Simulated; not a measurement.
# La2PdP4, CAM-B3LYP: a self-consistent calculation at fixed positions

Program: an electronic-structure code (development build), plane waves with its own PAW datasets. The cell is a known structure type with other elements put in, then strained and with its atoms displaced. It was generated, and needn't be a real material.

## Input

Lengths are in Å, energies in eV and positions fractional. Keys for the starting density, mixing and convergence are left out.

```yaml
crystal:
  lattice:
    - [0.002364, 4.563573, -0.009342]
    - [4.558302, 0.002364, 0.02235]
    - [2.245554, 2.297506, -7.101821]
  atoms:
    - { symbol: La, position: [0.357539, 0.347751, 0.311422] }
    - { symbol: La, position: [0.648985, 0.669135, 0.698678] }
    - { symbol: Pd, position: [0.025721, 0.010689, 0.99656] }
    - { symbol: P, position: [0.490232, 0.99066, 0.001651] }
    - { symbol: P, position: [0.988084, 0.450432, 0.012193] }
    - { symbol: P, position: [0.741079, 0.263487, 0.514296] }
    - { symbol: P, position: [0.275257, 0.741731, 0.499432] }
kpoints:
  mp_grid: { grid: [3, 3, 2], shift: [0, 0, 0] }
magnetization:
  spin_polarized: false
scf:
  occupations: { method: gaussian, width: 0.0337 }
hamiltonian:
  pseudopotentials: { kind: paw }
  xc: cam_b3lyp
basis:
  ecutwfc: 420
```

## Result

The hybrid ran on the mesh above. Its free energy and density were then corrected to a 4×4×3 mesh, by adding the change that a BLYP run showed between the two meshes.

- Free energy: -22578.6311 eV per cell, -3225.5187 eV per atom (its zero depends on the PAW datasets)
- Valence electrons: 60
- k-points at the start of the run: 10
- Spin: not polarised

Electrons near each atom are the smooth valence density's integral over a sphere (radii in Å: La 1.40, Pd 1.40, P 1.39). The spheres may overlap, only waves up to 11 Å⁻¹ are summed, and the values aren't ionic charges.

| Atom | Electrons |
|---|---|
| La 1 | 8.40 |
| La 2 | 8.41 |
| Pd 3 | 17.86 |
| P 4 | 4.78 |
| P 5 | 4.93 |
| P 6 | 4.75 |
| P 7 | 4.75 |

Long-wave Fourier components of the smooth valence density, as its integral over the cell times exp(-iG·r), in electrons:

| h k l | d, Å | Re | Im |
|---|---|---|---|
| 0 0 1 | 7.108 | 10.1 | 0.56 |
| 0 1 0 | 4.353 | 7.24 | -1.36 |
| 1 0 1 | 4.350 | 7.83 | -1.86 |
| 1 0 0 | 4.340 | 5.64 | -2.08 |
| 0 1 1 | 4.328 | 7.39 | -0.60 |
| 0 0 2 | 3.554 | 15.0 | 0.20 |
| 0 1 -1 | 3.301 | 21.7 | -1.99 |
| 1 0 2 | 3.294 | 21.4 | -2.49 |
| 1 0 -1 | 3.280 | 21.6 | -2.01 |
| 0 1 2 | 3.269 | 20.4 | -1.51 |
| 1 1 1 | 3.227 | 12.7 | -3.99 |
| 1 -1 0 | 3.223 | 12.9 | -0.21 |
| 1 -1 1 | 2.946 | 8.25 | -0.56 |
| 1 1 0 | 2.943 | 8.83 | -3.62 |

This state isn't known to be the ground state.
